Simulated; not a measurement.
# F6TlCs3, Hartree-Fock: a self-consistent calculation at fixed positions

Program: an electronic-structure code (development build), plane waves with its own PAW datasets. The cell is strained, with displaced atoms. It was generated, and needn't be a real material.

## Input

Lengths are in Å, energies in eV and positions fractional. Keys for the starting density, mixing and convergence are left out.

```yaml
crystal:
  lattice:
    - [0.021214, 6.83319, -0.00626]
    - [6.793646, 0.021214, -0.009204]
    - [3.413963, 3.431646, -4.858245]
  atoms:
    - { symbol: F, position: [0.999823, 0.291146, 0.003677] }
    - { symbol: F, position: [0.292891, 0.006381, 0.998191] }
    - { symbol: F, position: [0.003774, 0.70172, 0.000688] }
    - { symbol: F, position: [0.706048, 0.000401, 0.999771] }
    - { symbol: Tl, position: [0.999333, 0.002366, 0.992989] }
    - { symbol: F, position: [0.219686, 0.221097, 0.574461] }
    - { symbol: F, position: [0.791211, 0.788382, 0.42158] }
    - { symbol: Cs, position: [0.498722, 0.503789, 0.999734] }
    - { symbol: Cs, position: [0.748986, 0.251052, 0.503431] }
    - { symbol: Cs, position: [0.262284, 0.753048, 0.485382] }
kpoints:
  mp_grid: { grid: [2, 2, 2], shift: [0, 0, 0] }
magnetization:
  spin_polarized: false
scf:
  occupations: { method: fermi_dirac, width: 0.0614 }
hamiltonian:
  pseudopotentials: { kind: paw }
  xc: hf
basis:
  ecutwfc: 420
```

## Result

The hybrid ran on the mesh above. Its free energy and density were then corrected to a 3×3×4 mesh, by adding the change that a PBE run showed between the two meshes.

- Free energy: -32933.1147 eV per cell, -3293.3115 eV per atom (its zero depends on the PAW datasets)
- Valence electrons: 82
- k-points at the start of the run: 8
- Spin: not polarised

Electrons near each atom are the smooth valence density's integral over a sphere (radii in Å: F 0.96, Tl 1.40, Cs 1.40). The spheres may overlap, only waves up to 11 Å⁻¹ are summed, and the values aren't ionic charges.

| Atom | Electrons |
|---|---|
| F 1 | 6.88 |
| F 2 | 6.87 |
| F 3 | 6.87 |
| F 4 | 6.89 |
| Tl 5 | 11.74 |
| F 6 | 6.86 |
| F 7 | 6.85 |
| Cs 8 | 6.67 |
| Cs 9 | 6.69 |
| Cs 10 | 6.69 |

Long-wave Fourier components of the smooth valence density, as its integral over the cell times exp(-iG·r), in electrons:

| h k l | d, Å | Re | Im |
|---|---|---|---|
| 1 0 1 | 5.591 | 17.2 | -0.06 |
| 1 0 0 | 5.582 | 16.4 | -0.26 |
| 0 1 1 | 5.572 | 17.9 | 0.13 |
| 0 1 0 | 5.558 | 16.7 | -0.46 |
| 0 0 1 | 4.851 | 18.7 | -0.21 |
| 1 1 1 | 4.833 | 9.68 | -0.26 |
| 1 -1 0 | 4.803 | 9.93 | 0.59 |
| 1 1 2 | 3.429 | 1.88 | 1.17 |
| 1 1 0 | 3.418 | 1.49 | 0.22 |
| 2 0 1 | 3.417 | 32.8 | -1.04 |
| 1 -1 -1 | 3.414 | 1.71 | -0.31 |
| 1 -1 1 | 3.412 | 1.91 | 0.67 |
| 0 2 1 | 3.397 | 32.8 | -1.30 |
| 1 0 2 | 2.925 | 5.04 | 0.21 |

This state isn't known to be the ground state.
